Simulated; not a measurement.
# HgGd, a composed functional: a self-consistent calculation at fixed positions

Program: an electronic-structure code (development build), plane waves with its own PAW datasets. The cell is a known structure type with other elements put in, at an estimated volume. It was generated, and needn't be a real material.

## Input

Lengths are in Å, energies in eV and positions fractional. Keys for the starting density, mixing and convergence are left out.

```yaml
crystal:
  lattice:
    - [3.68413, 0.0, 0.0]
    - [0.0, 3.68413, 0.0]
    - [0.0, 0.0, 3.68413]
  atoms:
    - { symbol: Hg, position: [0.0, 0.0, 0.0] }
    - { symbol: Gd, position: [0.5, 0.5, 0.5] }
kpoints:
  mp_grid: { grid: [5, 5, 5], shift: [0.5, 0.5, 0.5] }
magnetization:
  spin_polarized: false
scf:
  occupations: { method: fermi_dirac, width: 0.0117 }
  lower_state_search: "off"
hamiltonian:
  pseudopotentials: { kind: paw }
  xc: { exchange: { slater: 0.29, rpbe: 0.71 }, correlation: lda }
basis:
  ecutwfc: 420
```

## Result

- Free energy: -23132.8601 eV per cell, -11566.4300 eV per atom (its zero depends on the PAW datasets)
- Energy extrapolated to zero smearing: -23132.8482 eV per cell
- Valence electrons: 38
- k-points at the start of the run: 10
- Spin: not polarised

Electrons near each atom are the smooth valence density's integral over a sphere (radii in Å: Hg 1.40, Gd 1.40). The spheres may overlap, only waves up to 11 Å⁻¹ are summed, and the values aren't ionic charges.

| Atom | Electrons |
|---|---|
| Hg 1 | 18.76 |
| Gd 2 | 15.92 |

Long-wave Fourier components of the smooth valence density, as its integral over the cell times exp(-iG·r), in electrons:

| h k l | d, Å | Re | Im |
|---|---|---|---|
| 0 0 1 | 3.684 | 2.24 | 0.00 |
| 0 1 0 | 3.684 | 2.24 | 0.00 |
| 1 0 0 | 3.684 | 2.24 | 0.00 |
| 0 1 1 | 2.605 | 20.2 | 0.00 |
| 0 1 -1 | 2.605 | 20.2 | 0.00 |
| 1 0 1 | 2.605 | 20.2 | 0.00 |
| 1 0 -1 | 2.605 | 20.2 | 0.00 |
| 1 1 0 | 2.605 | 20.2 | 0.00 |
| 1 -1 0 | 2.605 | 20.2 | 0.00 |
| 1 1 1 | 2.127 | 1.04 | 0.00 |
| 1 1 -1 | 2.127 | 1.04 | 0.00 |
| 1 -1 1 | 2.127 | 1.04 | 0.00 |
| 1 -1 -1 | 2.127 | 1.04 | 0.00 |
| 0 0 2 | 1.842 | 12.5 | 0.00 |

A later search on this cell and these settings reached a state 178 meV per atom lower, so the state above isn't the ground state.
